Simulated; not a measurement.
# Ca2Cr2P2H2, r2SCAN: a self-consistent calculation at fixed positions

Program: an electronic-structure code (development build), plane waves with its own PAW datasets. The cell is a known structure type with other elements put in, at an estimated volume. It was generated, and needn't be a real material.

## Input

Lengths are in Å, energies in eV and positions fractional. Keys for the starting density, mixing and convergence are left out.

```yaml
crystal:
  lattice:
    - [4.08427017, 0.0, 0.0]
    - [0.0, 4.08427017, 0.0]
    - [0.0, 0.0, 7.92412783]
  atoms:
    - { symbol: Ca, position: [0.25, 0.25, 0.15473] }
    - { symbol: Ca, position: [0.75, 0.75, 0.84527] }
    - { symbol: Cr, position: [0.75, 0.25, 0.5], spin: 3.0 }
    - { symbol: Cr, position: [0.25, 0.75, 0.5], spin: -3.0 }
    - { symbol: P, position: [0.25, 0.25, 0.65441] }
    - { symbol: P, position: [0.75, 0.75, 0.34559] }
    - { symbol: H, position: [0.75, 0.25, 0.0] }
    - { symbol: H, position: [0.25, 0.75, 0.0] }
kpoints:
  mp_grid: { grid: [5, 5, 3], shift: [0.0, 0.0, 0.5] }
magnetization:
  spin_polarized: true
scf:
  occupations: { method: methfessel_paxton, width: 0.1558 }
hamiltonian:
  pseudopotentials: { kind: paw }
  xc: r2scan
basis:
  ecutwfc: 500
```

## Result

- Free energy: -11964.9957 eV per cell, -1495.6245 eV per atom (its zero depends on the PAW datasets)
- Energy extrapolated to zero smearing: -11964.9922 eV per cell
- Valence electrons: 60
- k-points at the start of the run: 12
- Spin: collinear
- Total spin moment of the cell: about 0.0 μB

Electrons near each atom are the smooth valence density's integral over a sphere (radii in Å: Ca 1.40, Cr 1.40, P 1.39, H 0.66). The spheres may overlap, only waves up to 11 Å⁻¹ are summed, and the values aren't ionic charges. The spin moments are the program's own, from other spheres that don't overlap.

| Atom | Electrons | Spin moment, μB |
|---|---|---|
| Ca 1 | 8.36 | 0.00 |
| Ca 2 | 8.36 | 0.00 |
| Cr 3 | 13.53 | 2.76 |
| Cr 4 | 13.53 | -2.76 |
| P 5 | 4.80 | 0.00 |
| P 6 | 4.80 | 0.00 |
| H 7 | 0.66 | -0.01 |
| H 8 | 0.66 | 0.01 |

Long-wave Fourier components of the smooth valence density, as its integral over the cell times exp(-iG·r), in electrons:

| h k l | d, Å | Re | Im |
|---|---|---|---|
| 0 0 1 | 7.924 | -19.1 | 0.00 |
| 0 0 2 | 3.962 | 16.7 | 0.00 |
| 0 1 1 | 3.630 | -6.40 | 0.00 |
| 0 1 -1 | 3.630 | 6.40 | 0.00 |
| 1 0 1 | 3.630 | -6.40 | 0.00 |
| 1 0 -1 | 3.630 | 6.40 | 0.00 |
| 1 1 0 | 2.888 | 5.75 | 0.00 |
| 1 -1 0 | 2.888 | -5.75 | 0.00 |
| 0 1 2 | 2.844 | -12.9 | 0.00 |
| 0 1 -2 | 2.844 | 12.9 | 0.00 |
| 1 0 2 | 2.844 | -12.9 | 0.00 |
| 1 0 -2 | 2.844 | 12.9 | 0.00 |
| 1 1 1 | 2.713 | -20.1 | 0.00 |
| 1 1 -1 | 2.713 | -20.1 | 0.00 |

This state isn't known to be the ground state.
